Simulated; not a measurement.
# K4Se2, PBEsol: a self-consistent calculation at fixed positions

Program: an electronic-structure code (development build), plane waves with its own PAW datasets. The cell is a known structure type with other elements put in, at an estimated volume, with no exact symmetry. It was generated, and needn't be a real material.

## Input

Lengths are in Å, energies in eV and positions fractional. Keys for the starting density, mixing and convergence are left out.

```yaml
crystal:
  lattice:
    - [2.67676621, 4.67342013, -0.1218536]
    - [-3.06319607, 4.89652567, -0.05789067]
    - [-0.10504685, -0.17043164, 9.39785846]
  atoms:
    - { symbol: K, position: [0.995228, 0.997495, 0.986575] }
    - { symbol: K, position: [0.998272, 0.002619, 0.489103] }
    - { symbol: K, position: [0.67995, 0.662229, 0.247939] }
    - { symbol: K, position: [0.324992, 0.323363, 0.744441] }
    - { symbol: Se, position: [0.313451, 0.341919, 0.2438] }
    - { symbol: Se, position: [0.676772, 0.655884, 0.74988] }
kpoints:
  mp_grid: { grid: [4, 4, 2], shift: [0.0, 0.5, 0.0] }
magnetization:
  spin_polarized: false
scf:
  occupations: { method: fermi_dirac, width: 0.097 }
  lower_state_search: "off"
hamiltonian:
  pseudopotentials: { kind: paw }
  xc: pbesol
basis:
  ecutwfc: 420
```

## Result

- Free energy: -16917.8516 eV per cell, -2819.6419 eV per atom (its zero depends on the PAW datasets)
- Energy extrapolated to zero smearing: -16917.8515 eV per cell
- Valence electrons: 68
- k-points at the start of the run: 16
- Spin: not polarised

Electrons near each atom are the smooth valence density's integral over a sphere (radii in Å: K 1.40, Se 1.40). The spheres may overlap, only waves up to 11 Å⁻¹ are summed, and the values aren't ionic charges.

| Atom | Electrons |
|---|---|
| K 1 | 7.78 |
| K 2 | 7.77 |
| K 3 | 7.84 |
| K 4 | 7.84 |
| Se 5 | 14.89 |
| Se 6 | 14.89 |

Long-wave Fourier components of the smooth valence density, as its integral over the cell times exp(-iG·r), in electrons:

| h k l | d, Å | Re | Im |
|---|---|---|---|
| 0 0 1 | 9.391 | 0.41 | 0.13 |
| 0 1 0 | 5.092 | -8.49 | -0.42 |
| 1 1 0 | 4.771 | -8.87 | -0.51 |
| 1 0 0 | 4.745 | -3.97 | 0.01 |
| 0 0 2 | 4.696 | -27.7 | 0.31 |
| 0 1 1 | 4.479 | -11.3 | 0.51 |
| 0 1 -1 | 4.473 | 10.8 | -0.42 |
| 1 1 -1 | 4.321 | -12.2 | -0.12 |
| 1 0 -1 | 4.304 | 12.5 | 0.74 |
| 1 1 1 | 4.189 | 11.6 | 1.13 |
| 1 0 1 | 4.170 | -12.5 | -0.89 |
| 0 1 2 | 3.454 | 28.7 | 2.77 |
| 0 1 -2 | 3.449 | 30.6 | -2.19 |
| 1 1 -2 | 3.413 | 29.0 | -1.62 |

This state isn't known to be the ground state.
